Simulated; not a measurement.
# Rb2Li2Mn2O8, r2SCAN: a self-consistent calculation at fixed positions

Program: an electronic-structure code (development build), plane waves with its own PAW datasets. The cell is a known structure type with other elements put in, at an estimated volume. It was generated, and needn't be a real material.

## Input

Lengths are in Å, energies in eV and positions fractional. Keys for the starting density, mixing and convergence are left out.

```yaml
crystal:
  lattice:
    - [5.52964398, 0.0, 0.0]
    - [-2.76482249, 4.78881625, 0.0]
    - [0.0, 0.0, 9.31437022]
  atoms:
    - { symbol: Rb, position: [0.0, 0.0, 0.0] }
    - { symbol: Rb, position: [0.0, 0.0, 0.5] }
    - { symbol: Li, position: [0.3333, 0.6667, 0.183] }
    - { symbol: Li, position: [0.6667, 0.3333, 0.683] }
    - { symbol: Mn, position: [0.3333, 0.6667, 0.7931] }
    - { symbol: Mn, position: [0.6667, 0.3333, 0.2931] }
    - { symbol: O, position: [0.3333, 0.6667, 0.9706] }
    - { symbol: O, position: [0.6667, 0.3333, 0.4706] }
    - { symbol: O, position: [0.3951, 0.3567, 0.2357] }
    - { symbol: O, position: [0.6433, 0.0384, 0.2357] }
    - { symbol: O, position: [0.9616, 0.6049, 0.2357] }
    - { symbol: O, position: [0.3567, 0.3951, 0.7357] }
    - { symbol: O, position: [0.0384, 0.6433, 0.7357] }
    - { symbol: O, position: [0.6049, 0.9616, 0.7357] }
kpoints:
  mp_grid: { grid: [4, 4, 2], shift: [0.0, 0.0, 0.0] }
magnetization:
  spin_polarized: false
scf:
  occupations: { method: fermi_dirac }
  lower_state_search: "off"
hamiltonian:
  pseudopotentials: { kind: paw }
  xc: r2scan
basis:
  ecutwfc: 500
```

## Result

- Free energy: -19327.0033 eV per cell, -1380.5002 eV per atom (its zero depends on the PAW datasets)
- Energy extrapolated to zero smearing: -19326.7954 eV per cell
- Valence electrons: 102
- k-points at the start of the run: 14
- Spin: not polarised

Electrons near each atom are the smooth valence density's integral over a sphere (radii in Å: Rb 1.40, Li 1.40, Mn 1.40, O 0.95). The spheres may overlap, only waves up to 11 Å⁻¹ are summed, and the values aren't ionic charges.

| Atom | Electrons |
|---|---|
| Rb 1 | 7.44 |
| Rb 2 | 7.44 |
| Li 3 | 3.42 |
| Li 4 | 3.42 |
| Mn 5 | 17.71 |
| Mn 6 | 17.71 |
| O 7 | 5.69 |
| O 8 | 5.69 |
| O 9 | 5.68 |
| O 10 | 5.68 |
| O 11 | 5.68 |
| O 12 | 5.68 |
| O 13 | 5.68 |
| O 14 | 5.68 |

Long-wave Fourier components of the smooth valence density, as its integral over the cell times exp(-iG·r), in electrons:

| h k l | d, Å | Re | Im |
|---|---|---|---|
| 0 1 0 | 4.789 | -12.3 | 0.00 |
| 1 0 0 | 4.789 | -12.3 | 0.00 |
| 1 -1 0 | 4.789 | -12.3 | 0.00 |
| 0 0 2 | 4.657 | -33.6 | 7.39 |
| 0 1 1 | 4.259 | -22.5 | 15.7 |
| 0 1 -1 | 4.259 | 22.5 | 15.7 |
| 1 0 1 | 4.259 | 22.5 | -15.7 |
| 1 0 -1 | 4.259 | -22.5 | -15.7 |
| 1 -1 1 | 4.259 | -22.5 | 15.7 |
| 1 -1 -1 | 4.259 | 22.5 | 15.7 |
| 0 1 2 | 3.339 | 19.6 | -5.03 |
| 0 1 -2 | 3.339 | 19.6 | 5.03 |
| 1 0 2 | 3.339 | 19.6 | -5.03 |
| 1 0 -2 | 3.339 | 19.6 | 5.03 |

This state isn't known to be the ground state.
